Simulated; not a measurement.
# Nb12Mn12Ge12, PBEsol: a self-consistent calculation at fixed positions

Program: an electronic-structure code (development build), plane waves with its own PAW datasets. The cell is a slab in vacuum. It was generated, and needn't be a real material.

## Input

Lengths are in Å, energies in eV and positions fractional. Keys for the starting density, mixing and convergence are left out.

```yaml
crystal:
  lattice:
    - [6.61409, 0.0, 0.0]
    - [-3.36436, 5.739557, 0.0]
    - [0.0, 0.0, 25.995647]
  atoms:
    - { symbol: Nb, position: [0.616642, 0.999456, 0.107871] }
    - { symbol: Nb, position: [0.621138, 0.983347, 0.238874] }
    - { symbol: Nb, position: [0.654374, 0.983267, 0.365167] }
    - { symbol: Nb, position: [0.65799, 0.960587, 0.498258] }
    - { symbol: Nb, position: [0.414247, 0.403193, 0.100538] }
    - { symbol: Nb, position: [0.466509, 0.425196, 0.228141] }
    - { symbol: Nb, position: [0.490958, 0.381181, 0.367276] }
    - { symbol: Nb, position: [0.503006, 0.386946, 0.496317] }
    - { symbol: Nb, position: [0.016775, 0.58603, 0.102182] }
    - { symbol: Nb, position: [0.0525, 0.582801, 0.230918] }
    - { symbol: Nb, position: [0.052644, 0.563089, 0.360507] }
    - { symbol: Nb, position: [0.076065, 0.553956, 0.493704] }
    - { symbol: Mn, position: [0.256334, 0.993634, 0.033388] }
    - { symbol: Mn, position: [0.255848, 0.973235, 0.162579] }
    - { symbol: Mn, position: [0.309618, 0.985481, 0.299707] }
    - { symbol: Mn, position: [0.336049, 0.970259, 0.433105] }
    - { symbol: Mn, position: [0.755854, 0.751389, 0.033663] }
    - { symbol: Mn, position: [0.778205, 0.740178, 0.164596] }
    - { symbol: Mn, position: [0.81569, 0.730281, 0.296926] }
    - { symbol: Mn, position: [0.81612, 0.722991, 0.427192] }
    - { symbol: Mn, position: [0.011406, 0.261426, 0.035245] }
    - { symbol: Mn, position: [0.020931, 0.245751, 0.162407] }
    - { symbol: Mn, position: [0.073135, 0.247312, 0.301018] }
    - { symbol: Mn, position: [0.060756, 0.243002, 0.429829] }
    - { symbol: Ge, position: [0.329796, 0.665461, 0.031642] }
    - { symbol: Ge, position: [0.374752, 0.660919, 0.163438] }
    - { symbol: Ge, position: [0.36596, 0.644942, 0.30205] }
    - { symbol: Ge, position: [0.394761, 0.639289, 0.43024] }
    - { symbol: Ge, position: [0.66665, 0.331804, 0.036981] }
    - { symbol: Ge, position: [0.707599, 0.338468, 0.164] }
    - { symbol: Ge, position: [0.701894, 0.300984, 0.299955] }
    - { symbol: Ge, position: [0.724805, 0.315758, 0.433707] }
    - { symbol: Ge, position: [0.006022, 0.00055, 0.103753] }
    - { symbol: Ge, position: [0.053676, 0.008551, 0.232854] }
    - { symbol: Ge, position: [0.050364, 0.978956, 0.365616] }
    - { symbol: Ge, position: [0.073415, 0.979356, 0.494827] }
kpoints:
  mp_grid: { grid: [3, 3, 1], shift: [0.0, 0.0, 0.0] }
magnetization:
  spin_polarized: false
scf:
  occupations: { method: fermi_dirac, width: 0.0424 }
  lower_state_search: "off"
hamiltonian:
  pseudopotentials: { kind: paw }
  xc: pbesol
basis:
  ecutwfc: 420
```

## Result

- Free energy: -151406.8233 eV per cell, -4205.7451 eV per atom (its zero depends on the PAW datasets)
- Energy extrapolated to zero smearing: -151406.6710 eV per cell
- Valence electrons: 504
- k-points at the start of the run: 5
- Spin: not polarised

Electrons near each atom are the smooth valence density's integral over a sphere (radii in Å: Nb 1.40, Mn 1.40, Ge 1.40). The spheres may overlap, only waves up to 11 Å⁻¹ are summed, and the values aren't ionic charges.

| Atom | Electrons |
|---|---|
| Nb 1 | 11.53 |
| Nb 2 | 11.40 |
| Nb 3 | 11.47 |
| Nb 4 | 11.15 |
| Nb 5 | 11.45 |
| Nb 6 | 11.39 |
| Nb 7 | 11.49 |
| Nb 8 | 11.22 |
| Nb 9 | 11.50 |
| Nb 10 | 11.37 |
| Nb 11 | 11.50 |
| Nb 12 | 11.25 |
| Mn 13 | 14.39 |
| Mn 14 | 14.86 |
| Mn 15 | 14.96 |
| Mn 16 | 14.86 |
| Mn 17 | 14.35 |
| Mn 18 | 15.01 |
| Mn 19 | 14.79 |
| Mn 20 | 14.92 |
| Mn 21 | 14.45 |
| Mn 22 | 15.04 |
| Mn 23 | 14.90 |
| Mn 24 | 14.87 |
| Ge 25 | 13.15 |
| Ge 26 | 13.77 |
| Ge 27 | 13.69 |
| Ge 28 | 13.63 |
| Ge 29 | 13.18 |
| Ge 30 | 13.68 |
| Ge 31 | 13.72 |
| Ge 32 | 13.80 |
| Ge 33 | 13.91 |
| Ge 34 | 13.59 |
| Ge 35 | 13.69 |
| Ge 36 | 13.18 |

Long-wave Fourier components of the smooth valence density, as its integral over the cell times exp(-iG·r), in electrons:

| h k l | d, Å | Re | Im |
|---|---|---|---|
| 0 0 1 | 25.996 | -19.4 | -302 |
| 0 0 2 | 12.998 | 28.0 | -3.37 |
| 0 0 3 | 8.665 | -18.0 | -102 |
| 0 0 4 | 6.499 | 18.3 | -4.27 |
| 1 -1 0 | 5.756 | 16.2 | -6.51 |
| 0 1 0 | 5.740 | 18.0 | 3.03 |
| 1 0 0 | 5.706 | 23.0 | -5.88 |
| 1 -1 1 | 5.620 | -2.46 | -5.23 |
| 1 -1 -1 | 5.620 | 4.92 | 15.5 |
| 0 1 1 | 5.605 | -1.62 | -10.0 |
| 0 1 -1 | 5.605 | -5.50 | 11.7 |
| 1 0 1 | 5.573 | -1.93 | -14.8 |
| 1 0 -1 | 5.573 | 4.94 | 15.6 |
| 1 -1 2 | 5.263 | 3.14 | -5.78 |

This state isn't known to be the ground state.
